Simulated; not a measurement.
# Eu2In2Se8Hg2, r2SCAN: a self-consistent calculation at fixed positions

Program: an electronic-structure code (development build), plane waves with its own PAW datasets. The cell is disordered. It was generated, and needn't be a real material.

## Input

Lengths are in Å, energies in eV and positions fractional. Keys for the starting density, mixing and convergence are left out.

```yaml
crystal:
  lattice:
    - [6.859829, 2.094443, -0.963414]
    - [-0.979159, 7.148794, -0.569616]
    - [0.135191, -0.093406, 8.027284]
  atoms:
    - { symbol: Eu, position: [0.160326, 0.603919, 0.890419] }
    - { symbol: Eu, position: [0.983993, 0.164144, 0.014999] }
    - { symbol: In, position: [0.660293, 0.570525, 0.860507] }
    - { symbol: In, position: [0.225931, 0.97775, 0.666174] }
    - { symbol: Se, position: [0.692281, 0.148504, 0.314385] }
    - { symbol: Se, position: [0.63906, 0.553902, 0.283447] }
    - { symbol: Se, position: [0.95445, 0.656387, 0.500738] }
    - { symbol: Se, position: [0.600285, 0.091775, 0.640008] }
    - { symbol: Se, position: [0.460029, 0.871257, 0.104306] }
    - { symbol: Se, position: [0.266843, 0.732742, 0.345036] }
    - { symbol: Se, position: [0.872989, 0.793681, 0.180001] }
    - { symbol: Se, position: [0.885358, 0.312509, 0.610815] }
    - { symbol: Hg, position: [0.207988, 0.273317, 0.409572] }
    - { symbol: Hg, position: [0.498422, 0.225691, 0.978687] }
kpoints:
  mp_grid: { grid: [3, 3, 3], shift: [0.0, 0.0, 0.0] }
magnetization:
  spin_polarized: false
scf:
  occupations: { method: fermi_dirac }
  lower_state_search: standard
hamiltonian:
  pseudopotentials: { kind: paw }
  xc: r2scan
basis:
  ecutwfc: 500
```

## Result

- Free energy: -100250.0272 eV per cell, -7160.7162 eV per atom (its zero depends on the PAW datasets)
- Valence electrons: 228
- Spin: not polarised

Electrons near each atom are the smooth valence density's integral over a sphere (radii in Å: Eu 1.40, In 1.40, Se 1.40, Hg 1.40). The spheres may overlap, only waves up to 11 Å⁻¹ are summed, and the values aren't ionic charges.

| Atom | Electrons |
|---|---|
| Eu 1 | 14.61 |
| Eu 2 | 14.60 |
| In 3 | 11.29 |
| In 4 | 11.28 |
| Se 5 | 14.75 |
| Se 6 | 14.70 |
| Se 7 | 14.78 |
| Se 8 | 14.78 |
| Se 9 | 14.83 |
| Se 10 | 14.71 |
| Se 11 | 14.82 |
| Se 12 | 14.81 |
| Hg 13 | 18.53 |
| Hg 14 | 18.53 |

Long-wave Fourier components of the smooth valence density, as its integral over the cell times exp(-iG·r), in electrons:

| h k l | d, Å | Re | Im |
|---|---|---|---|
| 0 0 1 | 7.949 | -4.10 | -22.4 |
| 0 1 0 | 7.116 | 3.03 | -10.0 |
| 1 0 0 | 7.093 | -2.25 | 9.52 |
| 1 0 -1 | 5.598 | -28.8 | -4.93 |
| 0 1 -1 | 5.507 | -14.4 | 8.41 |
| 1 1 0 | 5.477 | -4.72 | 4.22 |
| 0 1 1 | 5.117 | 25.7 | 5.68 |
| 1 0 1 | 5.032 | -15.8 | 10.3 |
| 1 1 -1 | 4.836 | 5.93 | 4.06 |
| 1 -1 0 | 4.667 | -28.8 | -14.8 |
| 1 1 1 | 4.242 | 12.5 | 0.79 |
| 1 -1 -1 | 4.064 | 4.64 | 23.0 |
| 1 -1 1 | 3.986 | 22.8 | -15.2 |
| 0 0 2 | 3.974 | 11.2 | 7.23 |

This state isn't known to be the ground state.
